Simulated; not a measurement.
# Te6Ta2, PBE: a self-consistent calculation at fixed positions

Program: an electronic-structure code (development build), plane waves with its own PAW datasets. The cell is disordered. It was generated, and needn't be a real material.

## Input

Lengths are in Å, energies in eV and positions fractional. Keys for the starting density, mixing and convergence are left out.

```yaml
crystal:
  lattice:
    - [7.261366, 1.816254, 0.654607]
    - [-0.298371, 7.624138, 0.612041]
    - [-1.027698, 0.857358, 5.705623]
  atoms:
    - { symbol: Te, position: [0.72287, 0.83695, 0.777366] }
    - { symbol: Te, position: [0.701228, 0.162609, 0.10359] }
    - { symbol: Te, position: [0.222357, 0.846169, 0.803575] }
    - { symbol: Te, position: [0.155537, 0.140008, 0.257918] }
    - { symbol: Te, position: [0.517905, 0.798502, 0.27482] }
    - { symbol: Te, position: [0.974376, 0.295273, 0.699885] }
    - { symbol: Ta, position: [0.457867, 0.348968, 0.532287] }
    - { symbol: Ta, position: [0.005015, 0.721968, 0.32546] }
kpoints:
  mp_grid: { grid: [3, 3, 3], shift: [0.5, 0.5, 0.5] }
magnetization:
  spin_polarized: false
scf:
  occupations: { method: fermi_dirac }
  lower_state_search: "off"
hamiltonian:
  pseudopotentials: { kind: paw }
  xc: pbe
basis:
  ecutwfc: 420
```

## Result

- Free energy: -61733.3071 eV per cell, -7716.6634 eV per atom (its zero depends on the PAW datasets)
- Energy extrapolated to zero smearing: -61733.0985 eV per cell
- Valence electrons: 122
- k-points at the start of the run: 14
- Spin: not polarised

Electrons near each atom are the smooth valence density's integral over a sphere (radii in Å: Te 1.40, Ta 1.40). The spheres may overlap, only waves up to 11 Å⁻¹ are summed, and the values aren't ionic charges.

| Atom | Electrons |
|---|---|
| Te 1 | 13.85 |
| Te 2 | 13.87 |
| Te 3 | 13.85 |
| Te 4 | 13.85 |
| Te 5 | 13.85 |
| Te 6 | 13.84 |
| Ta 7 | 10.50 |
| Ta 8 | 10.50 |

Long-wave Fourier components of the smooth valence density, as its integral over the cell times exp(-iG·r), in electrons:

| h k l | d, Å | Re | Im |
|---|---|---|---|
| 1 0 0 | 7.307 | 4.05 | 2.43 |
| 0 1 0 | 7.253 | 23.9 | 2.66 |
| 1 1 0 | 5.858 | -0.23 | -9.19 |
| 0 0 1 | 5.673 | -4.29 | -3.19 |
| 0 1 1 | 5.123 | 11.9 | -3.19 |
| 1 0 -1 | 4.722 | 3.59 | 0.52 |
| 1 -1 0 | 4.646 | -1.67 | 9.72 |
| 1 1 1 | 4.336 | 7.93 | 3.13 |
| 1 0 1 | 4.273 | -4.18 | 18.2 |
| 1 -1 -1 | 4.066 | -10.2 | 8.46 |
| 0 1 -1 | 4.014 | 17.0 | 7.06 |
| 1 1 -1 | 3.856 | 5.65 | -2.39 |
| 2 0 0 | 3.654 | 1.78 | -19.2 |
| 0 2 0 | 3.626 | -43.3 | 16.0 |

This state isn't known to be the ground state.
